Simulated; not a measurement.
# Lu2S3Rb2, r2SCAN: a self-consistent calculation at fixed positions

Program: an electronic-structure code (development build), plane waves with its own PAW datasets. The cell is a crystal's, with a point defect. It was generated, and needn't be a real material.

## Input

Lengths are in Å, energies in eV and positions fractional. Keys for the starting density, mixing and convergence are left out.

```yaml
crystal:
  lattice:
    - [5.874593, 3.392125, -0.044997]
    - [-2.019024, 3.497479, -0.045403]
    - [0.0308, -2.413872, 7.508623]
  atoms:
    - { symbol: Lu, position: [0.245046, 0.736797, 0.490688] }
    - { symbol: Lu, position: [0.759701, 0.281051, 0.511365] }
    - { symbol: S, position: [0.622746, 0.864159, 0.674968] }
    - { symbol: S, position: [0.398452, 0.179425, 0.323012] }
    - { symbol: S, position: [0.861714, 0.615405, 0.299402] }
    - { symbol: Rb, position: [0.004496, 0.026103, 0.988043] }
    - { symbol: Rb, position: [0.491712, 0.482727, 0.985678] }
kpoints:
  mp_grid: { grid: [3, 5, 3], shift: [0.0, 0.5, 0.0] }
magnetization:
  spin_polarized: false
scf:
  occupations: { method: cold, width: 0.0638 }
  lower_state_search: "off"
hamiltonian:
  pseudopotentials: { kind: paw }
  xc: r2scan
total_charge: 2
basis:
  ecutwfc: 500
```

## Result

- Free energy: -38787.8943 eV per cell, -5541.1278 eV per atom (its zero depends on the PAW datasets)
- Energy extrapolated to zero smearing: -38787.8943 eV per cell
- Valence electrons: 84
- k-points at the start of the run: 23
- Spin: not polarised

Electrons near each atom are the smooth valence density's integral over a sphere (radii in Å: Lu 1.40, S 1.32, Rb 1.40). The spheres may overlap, only waves up to 11 Å⁻¹ are summed, and the values aren't ionic charges.

| Atom | Electrons |
|---|---|
| Lu 1 | 22.65 |
| Lu 2 | 22.77 |
| S 3 | 5.39 |
| S 4 | 5.32 |
| S 5 | 5.28 |
| Rb 6 | 7.43 |
| Rb 7 | 7.44 |

Long-wave Fourier components of the smooth valence density, as its integral over the cell times exp(-iG·r), in electrons:

| h k l | d, Å | Re | Im |
|---|---|---|---|
| 0 0 1 | 7.476 | -37.1 | -3.83 |
| 1 0 0 | 6.694 | -2.70 | 4.14 |
| 1 0 -1 | 5.446 | 5.45 | 0.89 |
| 1 0 1 | 4.628 | -4.44 | -4.50 |
| 0 1 -1 | 3.921 | 5.07 | -5.73 |
| 0 1 0 | 3.876 | -4.08 | 0.84 |
| 0 0 2 | 3.738 | 41.1 | 3.53 |
| 1 0 -2 | 3.516 | -3.92 | -3.80 |
| 1 1 -1 | 3.442 | -24.1 | -1.85 |
| 1 -1 0 | 3.422 | -25.8 | -4.37 |
| 2 0 0 | 3.347 | -26.1 | 4.42 |
| 1 -1 1 | 3.327 | 36.6 | 2.97 |
| 1 1 0 | 3.290 | 35.6 | -1.81 |
| 2 0 -1 | 3.258 | 36.6 | -2.06 |

This state isn't known to be the ground state.
